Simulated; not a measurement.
# Fe2Sc6C8, PBE: a self-consistent calculation at fixed positions

Program: an electronic-structure code (development build), plane waves with its own PAW datasets. The cell is a slab in vacuum. It was generated, and needn't be a real material.

## Input

Lengths are in Å, energies in eV and positions fractional. Keys for the starting density, mixing and convergence are left out.

```yaml
crystal:
  lattice:
    - [4.390703, 0.0, 0.0]
    - [0.020921, 3.372671, 0.0]
    - [0.0, 0.0, 21.365]
  atoms:
    - { symbol: Fe, position: [0.226609, 0.749072, 0.139889] }
    - { symbol: Fe, position: [0.709093, 0.237625, 0.423638] }
    - { symbol: Sc, position: [0.721915, 0.256701, 0.142057] }
    - { symbol: Sc, position: [0.211442, 0.745149, 0.42635] }
    - { symbol: Sc, position: [0.228184, 0.222884, 0.249073] }
    - { symbol: Sc, position: [0.68571, 0.744565, 0.533276] }
    - { symbol: Sc, position: [0.260737, 0.234655, 0.034745] }
    - { symbol: Sc, position: [0.729471, 0.734822, 0.316823] }
    - { symbol: C, position: [0.605666, 0.747914, 0.070638] }
    - { symbol: C, position: [0.059379, 0.262738, 0.356785] }
    - { symbol: C, position: [0.912938, 0.72531, 0.072638] }
    - { symbol: C, position: [0.374626, 0.215941, 0.353157] }
    - { symbol: C, position: [0.885392, 0.743646, 0.21187] }
    - { symbol: C, position: [0.389484, 0.259772, 0.49642] }
    - { symbol: C, position: [0.573536, 0.780337, 0.209364] }
    - { symbol: C, position: [0.057239, 0.273229, 0.49488] }
kpoints:
  mp_grid: { grid: [4, 5, 1], shift: [0.5, 0.5, 0.0] }
magnetization:
  spin_polarized: false
scf:
  occupations: { method: fermi_dirac }
  lower_state_search: "off"
hamiltonian:
  pseudopotentials: { kind: paw }
  xc: pbe
basis:
  ecutwfc: 420
```

## Result

- Free energy: -23786.5054 eV per cell, -1486.6566 eV per atom (its zero depends on the PAW datasets)
- Energy extrapolated to zero smearing: -23786.3341 eV per cell
- Valence electrons: 130
- k-points at the start of the run: 10
- Spin: not polarised

Electrons near each atom are the smooth valence density's integral over a sphere (radii in Å: Fe 1.40, Sc 1.40, C 1.06). The spheres may overlap, only waves up to 11 Å⁻¹ are summed, and the values aren't ionic charges.

| Atom | Electrons |
|---|---|
| Fe 1 | 16.19 |
| Fe 2 | 16.17 |
| Sc 3 | 10.09 |
| Sc 4 | 10.05 |
| Sc 5 | 9.86 |
| Sc 6 | 9.63 |
| Sc 7 | 9.59 |
| Sc 8 | 9.84 |
| C 9 | 4.20 |
| C 10 | 4.22 |
| C 11 | 4.24 |
| C 12 | 4.19 |
| C 13 | 4.23 |
| C 14 | 4.08 |
| C 15 | 4.26 |
| C 16 | 3.98 |

Long-wave Fourier components of the smooth valence density, as its integral over the cell times exp(-iG·r), in electrons:

| h k l | d, Å | Re | Im |
|---|---|---|---|
| 0 0 1 | 21.365 | -15.0 | -71.4 |
| 0 0 2 | 10.682 | 15.4 | -7.19 |
| 0 0 3 | 7.122 | -20.7 | -29.0 |
| 0 0 4 | 5.341 | -5.99 | 5.24 |
| 1 0 0 | 4.391 | -3.62 | -0.27 |
| 1 0 1 | 4.301 | 0.27 | -17.9 |
| 1 0 -1 | 4.301 | 7.03 | -16.7 |
| 0 0 5 | 4.273 | -1.41 | -0.30 |
| 1 0 2 | 4.061 | -12.4 | 2.47 |
| 1 0 -2 | 4.061 | 4.92 | 3.05 |
| 1 0 3 | 3.737 | -0.59 | -1.82 |
| 1 0 -3 | 3.737 | 2.73 | -1.02 |
| 0 0 6 | 3.561 | -1.25 | 1.12 |
| 1 0 4 | 3.392 | 1.13 | -2.43 |

This state isn't known to be the ground state.
